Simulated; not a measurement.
# Yb4Ge4Ir2, PBE: a self-consistent calculation at fixed positions

Program: an electronic-structure code (development build), plane waves with its own PAW datasets. The cell is strained, with displaced atoms. It was generated, and needn't be a real material.

## Input

Lengths are in Å, energies in eV and positions fractional. Keys for the starting density, mixing and convergence are left out.

```yaml
crystal:
  lattice:
    - [0.032599, 4.211411, 0.072747]
    - [4.876714, -2.06611, 0.043456]
    - [-0.700966, 1.945659, -9.391194]
  atoms:
    - { symbol: Yb, position: [0.234074, 0.274937, 0.880808] }
    - { symbol: Yb, position: [0.796319, 0.711989, 0.109931] }
    - { symbol: Ge, position: [0.365703, 0.267795, 0.542731] }
    - { symbol: Ge, position: [0.673676, 0.75847, 0.449632] }
    - { symbol: Ge, position: [0.472916, 0.842322, 0.890288] }
    - { symbol: Ge, position: [0.528711, 0.148052, 0.119334] }
    - { symbol: Ir, position: [0.336293, 0.936448, 0.314053] }
    - { symbol: Ir, position: [0.743832, 0.08148, 0.645193] }
    - { symbol: Yb, position: [0.932147, 0.619321, 0.670924] }
    - { symbol: Yb, position: [0.963944, 0.301063, 0.339023] }
kpoints:
  mp_grid: { grid: [5, 4, 2], shift: [0.0, 0.5, 0.0] }
magnetization:
  spin_polarized: false
scf:
  occupations: { method: fermi_dirac }
  lower_state_search: "off"
hamiltonian:
  pseudopotentials: { kind: paw }
  xc: pbe
basis:
  ecutwfc: 420
```

## Result

- Free energy: -96235.4801 eV per cell, -9623.5480 eV per atom (its zero depends on the PAW datasets)
- Energy extrapolated to zero smearing: -96235.2338 eV per cell
- Valence electrons: 186
- k-points at the start of the run: 20
- Spin: not polarised

Electrons near each atom are the smooth valence density's integral over a sphere (radii in Å: Yb 1.40, Ge 1.40, Ir 1.40). The spheres may overlap, only waves up to 11 Å⁻¹ are summed, and the values aren't ionic charges.

| Atom | Electrons |
|---|---|
| Yb 1 | 22.12 |
| Yb 2 | 22.14 |
| Ge 3 | 13.31 |
| Ge 4 | 13.34 |
| Ge 5 | 13.16 |
| Ge 6 | 13.56 |
| Ir 7 | 16.37 |
| Ir 8 | 16.26 |
| Yb 9 | 22.25 |
| Yb 10 | 22.28 |

Long-wave Fourier components of the smooth valence density, as its integral over the cell times exp(-iG·r), in electrons:

| h k l | d, Å | Re | Im |
|---|---|---|---|
| 0 0 1 | 9.411 | -10.3 | -1.58 |
| 0 1 0 | 4.873 | 8.50 | -6.70 |
| 0 0 2 | 4.705 | -4.65 | -1.05 |
| 0 1 -1 | 4.499 | 1.37 | 16.8 |
| 0 1 1 | 4.173 | 4.83 | -2.97 |
| 1 0 0 | 3.854 | 1.60 | 14.7 |
| 1 -1 1 | 3.772 | 10.4 | 2.06 |
| 1 -1 0 | 3.764 | 3.86 | -2.93 |
| 1 0 1 | 3.753 | -4.62 | -7.48 |
| 0 1 -2 | 3.551 | -23.3 | -3.94 |
| 1 0 -1 | 3.406 | -22.6 | -12.5 |
| 1 -1 2 | 3.287 | -14.9 | 3.31 |
| 1 -1 -1 | 3.271 | 12.9 | -12.9 |
| 0 1 2 | 3.240 | 22.0 | 6.99 |

This state isn't known to be the ground state.
